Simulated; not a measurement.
# SrSb2O6, a composed functional: a self-consistent calculation at fixed positions

Program: an electronic-structure code (development build), plane waves with its own PAW datasets. The cell is strained, with displaced atoms. It was generated, and needn't be a real material.

## Input

Lengths are in Å, energies in eV and positions fractional. Keys for the starting density, mixing and convergence are left out.

```yaml
crystal:
  lattice:
    - [2.47105, 4.635043, 0.044478]
    - [-2.669938, 4.749871, -0.067283]
    - [0.113743, -0.0134, 5.397698]
  atoms:
    - { symbol: Sr, position: [0.990389, 0.990376, 0.991002] }
    - { symbol: Sb, position: [0.340205, 0.336758, 0.482075] }
    - { symbol: Sb, position: [0.674747, 0.660133, 0.48427] }
    - { symbol: O, position: [0.376803, 0.614894, 0.309666] }
    - { symbol: O, position: [0.014538, 0.371498, 0.294887] }
    - { symbol: O, position: [0.622064, 0.989108, 0.304096] }
    - { symbol: O, position: [0.003535, 0.615614, 0.701065] }
    - { symbol: O, position: [0.613815, 0.391722, 0.709772] }
    - { symbol: O, position: [0.366933, 0.000611, 0.689374] }
kpoints:
  mp_grid: { grid: [4, 4, 4], shift: [0.0, 0.5, 0.5] }
magnetization:
  spin_polarized: false
scf:
  occupations: { method: fermi_dirac }
  lower_state_search: "off"
hamiltonian:
  pseudopotentials: { kind: paw }
  xc:
    exchange: { pbe: { weight: 1.0, kappa: 1.296, mu: 0.1173 } }
    correlation: pbesol
basis:
  ecutwfc: 420
```

## Result

- Free energy: -19664.4565 eV per cell, -2184.9396 eV per atom (its zero depends on the PAW datasets)
- Energy extrapolated to zero smearing: -19664.4565 eV per cell
- Valence electrons: 76
- k-points at the start of the run: 32
- Spin: not polarised

Electrons near each atom are the smooth valence density's integral over a sphere (radii in Å: Sr 1.40, Sb 1.40, O 0.95). The spheres may overlap, only waves up to 11 Å⁻¹ are summed, and the values aren't ionic charges.

| Atom | Electrons |
|---|---|
| Sr 1 | 8.00 |
| Sb 2 | 14.31 |
| Sb 3 | 14.18 |
| O 4 | 5.82 |
| O 5 | 5.84 |
| O 6 | 5.84 |
| O 7 | 5.77 |
| O 8 | 5.69 |
| O 9 | 5.72 |

Long-wave Fourier components of the smooth valence density, as its integral over the cell times exp(-iG·r), in electrons:

| h k l | d, Å | Re | Im |
|---|---|---|---|
| 0 0 1 | 5.394 | -27.2 | -1.88 |
| 1 1 0 | 4.689 | -9.06 | 0.91 |
| 0 1 0 | 4.588 | -10.3 | 0.50 |
| 1 0 0 | 4.423 | -9.01 | -0.21 |
| 0 1 -1 | 3.566 | 17.0 | -0.93 |
| 1 1 -1 | 3.545 | 15.7 | -1.61 |
| 1 1 1 | 3.533 | 16.9 | 2.54 |
| 1 0 1 | 3.481 | 16.6 | 1.94 |
| 0 1 1 | 3.428 | 15.9 | 0.69 |
| 1 0 -1 | 3.363 | 16.4 | -0.52 |
| 1 2 0 | 2.723 | 7.74 | -0.19 |
| 0 0 2 | 2.697 | -0.12 | 4.20 |
| 2 1 0 | 2.620 | 7.37 | -0.41 |
| 1 -1 0 | 2.567 | 9.10 | -0.23 |

This state isn't known to be the ground state.
